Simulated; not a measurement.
# PtCoF6, PBE: a self-consistent calculation at fixed positions

Program: an electronic-structure code (development build), plane waves with its own PAW datasets. The cell is strained, with displaced atoms. It was generated, and needn't be a real material.

## Input

Lengths are in Å, energies in eV and positions fractional. Keys for the starting density, mixing and convergence are left out.

```yaml
crystal:
  lattice:
    - [4.972515, -0.079806, -0.186431]
    - [-2.555372, 4.31086, 0.105115]
    - [-0.125565, -2.834651, 4.631229]
  atoms:
    - { symbol: Pt, position: [0.956331, 0.962634, 0.973621] }
    - { symbol: Co, position: [0.500015, 0.030706, 0.429045] }
    - { symbol: F, position: [0.165474, 0.887041, 0.754411] }
    - { symbol: F, position: [0.943526, 0.180291, 0.772313] }
    - { symbol: F, position: [0.659334, 0.511964, 0.764463] }
    - { symbol: F, position: [0.761157, 0.127786, 0.266111] }
    - { symbol: F, position: [0.14145, 0.892148, 0.25965] }
    - { symbol: F, position: [0.377347, 0.542303, 0.267336] }
kpoints:
  mp_grid: { grid: [5, 5, 4], shift: [0.0, 0.0, 0.5] }
magnetization:
  spin_polarized: false
scf:
  occupations: { method: fermi_dirac }
  lower_state_search: "off"
hamiltonian:
  pseudopotentials: { kind: paw }
  xc: pbe
basis:
  ecutwfc: 420
```

## Result

- Free energy: -22487.6476 eV per cell, -2810.9559 eV per atom (its zero depends on the PAW datasets)
- Energy extrapolated to zero smearing: -22487.5689 eV per cell
- Valence electrons: 77
- k-points at the start of the run: 50
- Spin: not polarised

Electrons near each atom are the smooth valence density's integral over a sphere (radii in Å: Pt 1.40, Co 1.39, F 0.96). The spheres may overlap, only waves up to 11 Å⁻¹ are summed, and the values aren't ionic charges.

| Atom | Electrons |
|---|---|
| Pt 1 | 18.84 |
| Co 2 | 18.92 |
| F 3 | 6.96 |
| F 4 | 6.75 |
| F 5 | 7.00 |
| F 6 | 6.93 |
| F 7 | 6.91 |
| F 8 | 6.68 |

Long-wave Fourier components of the smooth valence density, as the integral over the cell of the density times exp(-iG·r), in electrons:

| h k l | d, Å | Re | Im |
|---|---|---|---|
| 0 0 1 | 4.629 | 0.60 | -3.99 |
| 1 -1 0 | 4.233 | 1.66 | -3.20 |
| 0 1 -1 | 4.077 | -0.38 | 10.5 |
| 1 0 0 | 3.979 | 3.93 | 2.56 |
| 1 0 -1 | 3.716 | 30.1 | -9.28 |
| 0 1 0 | 3.643 | 29.2 | 0.20 |
| 1 -1 1 | 3.580 | 31.1 | 13.9 |
| 1 -1 -1 | 2.807 | 14.6 | -8.11 |
| 0 1 -2 | 2.689 | 10.3 | -11.5 |
| 1 0 1 | 2.607 | 15.4 | 14.1 |
| 1 -2 1 | 2.503 | 4.99 | 7.36 |
| 2 -1 0 | 2.480 | 8.79 | 1.59 |
| 1 1 -1 | 2.435 | 3.43 | -2.86 |
| 1 0 -2 | 2.390 | -1.78 | 8.36 |

This state isn't known to be the ground state. Spin polarisation was switched off, and a magnetic state may lie much lower.
